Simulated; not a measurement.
# LuB3Co3Pt3Pr, a composed functional: a self-consistent calculation at fixed positions

Program: an electronic-structure code (development build), plane waves with its own PAW datasets. The cell is a stack of two films. It was generated, and needn't be a real material.

## Input

Lengths are in Å, energies in eV and positions fractional. Keys for the starting density, mixing and convergence are left out.

```yaml
crystal:
  lattice:
    - [4.985171, 0.001648, 0.003471]
    - [-0.001156, -3.494187, 0.000451]
    - [0.006239, -0.001155, 8.945274]
  atoms:
    - { symbol: Lu, position: [0.40156, 0.078309, 0.342319], spin: 0.0 }
    - { symbol: B, position: [0.907848, 0.070603, 0.203107], spin: 0.0 }
    - { symbol: B, position: [0.424917, 0.074479, 0.063457], spin: 0.0 }
    - { symbol: Co, position: [0.911854, 0.586061, 0.338583], spin: 3.0 }
    - { symbol: Co, position: [0.156557, 0.572363, 0.134018], spin: 3.0 }
    - { symbol: Co, position: [0.650885, 0.573596, 0.135939], spin: 3.0 }
    - { symbol: Pt, position: [0.089373, 0.15538, 0.581429], spin: 0.0 }
    - { symbol: Pt, position: [0.089703, 0.652837, 0.833641], spin: 0.0 }
    - { symbol: B, position: [0.920319, 0.651634, 0.57958], spin: 0.0 }
    - { symbol: Pr, position: [0.587177, 0.141596, 0.83242], spin: 2.0 }
    - { symbol: Pt, position: [0.475071, 0.65732, 0.581958], spin: 0.0 }
kpoints:
  mp_grid: { grid: [4, 5, 2], shift: [0.5, 0.5, 0.0] }
magnetization:
  spin_polarized: true
scf:
  occupations: { method: fermi_dirac, width: 0.0113 }
hamiltonian:
  pseudopotentials: { kind: paw }
  xc:
    exchange: { pbe: { weight: 1.0, kappa: 1.099, mu: 0.1863 } }
    correlation: lyp
basis:
  ecutwfc: 420
```

## Result

- Free energy: -74775.7576 eV per cell, -6797.7961 eV per atom (its zero depends on the PAW datasets)
- Energy extrapolated to zero smearing: -74775.7557 eV per cell
- Valence electrons: 152
- k-points at the start of the run: 20
- Spin: collinear
- Total spin moment of the cell: about 3.1 μB

Electrons near each atom are the smooth valence density's integral over a sphere (radii in Å: Lu 1.40, B 1.15, Co 1.39, Pt 1.40, Pr 1.40). The spheres may overlap, only waves up to 11 Å⁻¹ are summed, and the values aren't ionic charges. The spin moments are the program's own, from other spheres that don't overlap.

| Atom | Electrons | Spin moment, μB |
|---|---|---|
| Lu 1 | 23.15 | 0.00 |
| B 2 | 2.77 | -0.02 |
| B 3 | 2.82 | 0.05 |
| Co 4 | 17.15 | 0.26 |
| Co 5 | 17.04 | 0.35 |
| Co 6 | 17.09 | 0.29 |
| Pt 7 | 17.63 | 0.01 |
| Pt 8 | 16.97 | -0.01 |
| B 9 | 3.44 | 0.00 |
| Pr 10 | 10.67 | 1.83 |
| Pt 11 | 17.31 | -0.01 |

Long-wave Fourier components of the smooth valence density, as its integral over the cell times exp(-iG·r), in electrons:

| h k l | d, Å | Re | Im |
|---|---|---|---|
| 0 0 1 | 8.945 | -14.3 | -19.3 |
| 1 0 0 | 4.985 | -0.60 | -16.8 |
| 0 0 2 | 4.473 | -14.3 | -6.07 |
| 1 0 1 | 4.357 | 7.78 | 14.2 |
| 1 0 -1 | 4.352 | -0.42 | 0.77 |
| 0 1 0 | 3.494 | -19.9 | 14.9 |
| 1 0 2 | 3.331 | -3.72 | -1.08 |
| 1 0 -2 | 3.327 | -2.66 | -4.21 |
| 0 1 1 | 3.255 | -15.6 | 18.5 |
| 0 1 -1 | 3.254 | -19.1 | -0.24 |
| 0 0 3 | 2.982 | -9.08 | 4.38 |
| 1 -1 0 | 2.862 | -13.7 | -18.8 |
| 1 1 0 | 2.860 | -23.6 | -4.04 |
| 0 1 2 | 2.754 | 11.0 | 19.6 |

This state isn't known to be the ground state. An open f shell has many self-consistent states, and a run often ends in a higher one.
